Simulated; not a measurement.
# LaS, HSE06: a self-consistent calculation at fixed positions

Program: an electronic-structure code (development build), plane waves with its own PAW datasets. The cell is a known structure type with other elements put in, at an estimated volume. It was generated, and needn't be a real material.

## Input

Lengths are in Å, energies in eV and positions fractional. Keys for the starting density, mixing and convergence are left out.

```yaml
crystal:
  lattice:
    - [0.0, 2.94193, 2.94193]
    - [2.94193, 0.0, 2.94193]
    - [2.94193, 2.94193, 0.0]
  atoms:
    - { symbol: La, position: [0.0, 0.0, 0.0] }
    - { symbol: S, position: [0.5, 0.5, 0.5] }
kpoints:
  mp_grid: { grid: [3, 3, 3], shift: [0, 0, 0] }
magnetization:
  spin_polarized: false
scf:
  occupations: { method: fermi_dirac }
hamiltonian:
  pseudopotentials: { kind: paw }
  xc: hse06
basis:
  ecutwfc: 420
```

## Result

The hybrid ran on the mesh above. Its free energy and density were then corrected to a 5×5×5 mesh, by adding the change that a PBE run showed between the two meshes.

- Free energy: -7161.7363 eV per cell, -3580.8682 eV per atom (its zero depends on the PAW datasets)
- Valence electrons: 17
- k-points at the start of the run: 4
- Spin: not polarised

Electrons near each atom are the smooth valence density's integral over a sphere (radii in Å: La 1.40, S 1.32). The spheres may overlap, only waves up to 11 Å⁻¹ are summed, and the values aren't ionic charges.

| Atom | Electrons |
|---|---|
| La 1 | 8.18 |
| S 2 | 5.45 |

Long-wave Fourier components of the smooth valence density, as its integral over the cell times exp(-iG·r), in electrons:

| h k l | d, Å | Re | Im |
|---|---|---|---|
| 0 0 1 | 3.397 | 1.58 | 0.00 |
| 0 1 0 | 3.397 | 1.58 | 0.00 |
| 1 0 0 | 3.397 | 1.58 | 0.00 |
| 1 1 1 | 3.397 | 1.58 | 0.00 |
| 0 1 1 | 2.942 | 6.39 | 0.00 |
| 1 0 1 | 2.942 | 6.39 | 0.00 |
| 1 1 0 | 2.942 | 6.39 | 0.00 |
| 0 1 -1 | 2.080 | 2.56 | 0.00 |
| 1 0 -1 | 2.080 | 2.56 | 0.00 |
| 1 1 2 | 2.080 | 2.56 | 0.00 |
| 1 -1 0 | 2.080 | 2.56 | 0.00 |
| 1 2 1 | 2.080 | 2.56 | 0.00 |
| 2 1 1 | 2.080 | 2.56 | 0.00 |
| 1 1 -1 | 1.774 | 0.47 | 0.00 |

This state isn't known to be the ground state.
